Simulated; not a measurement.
# BaAs2Mn2F8, PBE +U: a self-consistent calculation at fixed positions

Program: an electronic-structure code (development build), plane waves with its own PAW datasets. The cell is a known structure type with other elements put in, at an estimated volume. It was generated, and needn't be a real material.

## Input

Lengths are in Å, energies in eV and positions fractional. Keys for the starting density, mixing and convergence are left out.

```yaml
crystal:
  lattice:
    - [5.16179658, 0.0, 0.0]
    - [-2.58089879, 4.47025228, 0.0]
    - [-2.58089879, 1.49008409, 8.21503424]
  atoms:
    - { symbol: Ba, position: [0.0, 0.0, 0.0] }
    - { symbol: As, position: [0.427, 0.573, 0.281] }
    - { symbol: As, position: [0.573, 0.427, 0.719] }
    - { symbol: Mn, position: [0.167, 0.833, 0.501], spin: 4.5 }
    - { symbol: Mn, position: [0.833, 0.167, 0.499], spin: 4.5 }
    - { symbol: F, position: [0.355, 0.645, 0.065] }
    - { symbol: F, position: [0.645, 0.355, 0.935] }
    - { symbol: F, position: [0.441, 0.215, 0.339] }
    - { symbol: F, position: [0.785, 0.887, 0.339] }
    - { symbol: F, position: [0.113, 0.559, 0.339] }
    - { symbol: F, position: [0.559, 0.785, 0.661] }
    - { symbol: F, position: [0.215, 0.113, 0.661] }
    - { symbol: F, position: [0.887, 0.441, 0.661] }
  symmetry: { detect: false, time_reversal: true }
kpoints:
  mp_grid: { grid: [4, 4, 3], shift: [0.0, 0.0, 0.5] }
magnetization:
  spin_polarized: true
scf:
  occupations: { method: fermi_dirac }
  lower_state_search: "off"
hamiltonian:
  pseudopotentials: { kind: paw }
  xc: pbe
  hubbard:
    projectors: all-electron-ortho-atomic
    sites: [{ species: Mn, l: d, u_eff: 1.51 }]
basis:
  ecutwfc: 420
```

## Result

- Free energy: -29915.9663 eV per cell, -2301.2282 eV per atom (its zero depends on the PAW datasets)
- Energy extrapolated to zero smearing: -29915.8349 eV per cell
- Valence electrons: 126
- k-points at the start of the run: 26
- Spin: collinear
- Total spin moment of the cell: about 7.8 μB

Electrons near each atom are the smooth valence density's integral over a sphere (radii in Å: Ba 1.40, As 1.40, Mn 1.40, F 0.96). The spheres may overlap, only waves up to 11 Å⁻¹ are summed, and the values aren't ionic charges. The spin moments are the program's own, from other spheres that don't overlap.

| Atom | Electrons | Spin moment, μB |
|---|---|---|
| Ba 1 | 7.36 | -0.06 |
| As 2 | 15.64 | -0.04 |
| As 3 | 15.64 | -0.04 |
| Mn 4 | 14.26 | 3.75 |
| Mn 5 | 14.26 | 3.75 |
| F 6 | 6.77 | -0.03 |
| F 7 | 6.77 | -0.03 |
| F 8 | 6.80 | 0.02 |
| F 9 | 6.80 | 0.02 |
| F 10 | 6.80 | 0.01 |
| F 11 | 6.80 | 0.02 |
| F 12 | 6.80 | 0.02 |
| F 13 | 6.80 | 0.01 |

Long-wave Fourier components of the smooth valence density, as its integral over the cell times exp(-iG·r), in electrons:

| h k l | d, Å | Re | Im |
|---|---|---|---|
| 0 0 1 | 8.215 | -34.4 | 0.00 |
| 0 1 0 | 4.399 | -10.7 | 0.00 |
| 1 -1 -1 | 4.399 | -10.7 | 0.00 |
| 1 0 0 | 4.399 | -10.7 | 0.00 |
| 0 1 1 | 4.202 | 4.57 | 0.00 |
| 1 -1 0 | 4.202 | 4.54 | 0.00 |
| 1 0 -1 | 4.202 | 4.56 | 0.00 |
| 0 0 2 | 4.107 | 0.34 | 0.00 |
| 0 1 -1 | 3.618 | -23.3 | 0.00 |
| 1 -1 -2 | 3.618 | -23.3 | 0.00 |
| 1 0 1 | 3.618 | -23.4 | 0.00 |
| 0 1 2 | 3.311 | 30.1 | 0.00 |
| 1 -1 1 | 3.311 | 30.2 | 0.00 |
| 1 0 -2 | 3.311 | 30.1 | 0.00 |

This state isn't known to be the ground state.
